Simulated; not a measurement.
# Pd5ZnSe, PBE: a self-consistent calculation at fixed positions

Program: an electronic-structure code (development build), plane waves with its own PAW datasets. The cell is strained, with displaced atoms. It was generated, and needn't be a real material.

## Input

Lengths are in Å, energies in eV and positions fractional. Keys for the starting density, mixing and convergence are left out.

```yaml
crystal:
  lattice:
    - [3.962707, 0.011302, 0.050191]
    - [0.011302, 3.91859, 0.121243]
    - [0.088153, 0.212945, 7.00441]
  atoms:
    - { symbol: Pd, position: [0.567645, 0.042753, 0.778818] }
    - { symbol: Pd, position: [0.934796, 0.502723, 0.752179] }
    - { symbol: Pd, position: [0.495708, 0.012488, 0.213317] }
    - { symbol: Pd, position: [0.965425, 0.454774, 0.25303] }
    - { symbol: Pd, position: [0.02909, 0.970452, 0.999707] }
    - { symbol: Zn, position: [0.441074, 0.522089, 0.953512] }
    - { symbol: Se, position: [0.031744, 0.000631, 0.50683] }
kpoints:
  mp_grid: { grid: [5, 5, 3], shift: [0.5, 0.0, 0.5] }
magnetization:
  spin_polarized: false
scf:
  occupations: { method: fermi_dirac }
  lower_state_search: "off"
hamiltonian:
  pseudopotentials: { kind: paw }
  xc: pbe
basis:
  ecutwfc: 420
```

## Result

- Free energy: -43651.3311 eV per cell, -6235.9044 eV per atom (its zero depends on the PAW datasets)
- Energy extrapolated to zero smearing: -43651.2657 eV per cell
- Valence electrons: 118
- k-points at the start of the run: 38
- Spin: not polarised

Electrons near each atom are the smooth valence density's integral over a sphere (radii in Å: Pd 1.40, Zn 1.40, Se 1.40). The spheres may overlap, only waves up to 11 Å⁻¹ are summed, and the values aren't ionic charges.

| Atom | Electrons |
|---|---|
| Pd 1 | 17.80 |
| Pd 2 | 17.70 |
| Pd 3 | 17.45 |
| Pd 4 | 17.37 |
| Pd 5 | 17.79 |
| Zn 6 | 11.99 |
| Se 7 | 15.07 |

Long-wave Fourier components of the smooth valence density, as its integral over the cell times exp(-iG·r), in electrons:

| h k l | d, Å | Re | Im |
|---|---|---|---|
| 0 0 1 | 6.993 | 19.1 | 4.00 |
| 1 0 0 | 3.962 | 16.7 | 5.37 |
| 0 1 0 | 3.913 | 16.5 | -4.55 |
| 0 1 1 | 3.507 | -4.28 | -0.02 |
| 0 0 2 | 3.496 | -17.2 | 3.76 |
| 1 0 1 | 3.485 | -19.0 | -3.95 |
| 1 0 -1 | 3.411 | -5.16 | -0.56 |
| 0 1 -1 | 3.329 | -0.67 | 5.59 |
| 1 1 0 | 2.790 | -10.2 | -2.09 |
| 1 -1 0 | 2.778 | -15.2 | -5.23 |
| 0 1 2 | 2.690 | 15.8 | 2.09 |
| 1 0 2 | 2.655 | 11.9 | -19.3 |
| 1 1 1 | 2.648 | -3.31 | 9.51 |
| 1 -1 -1 | 2.605 | 0.94 | -1.47 |

This state isn't known to be the ground state.
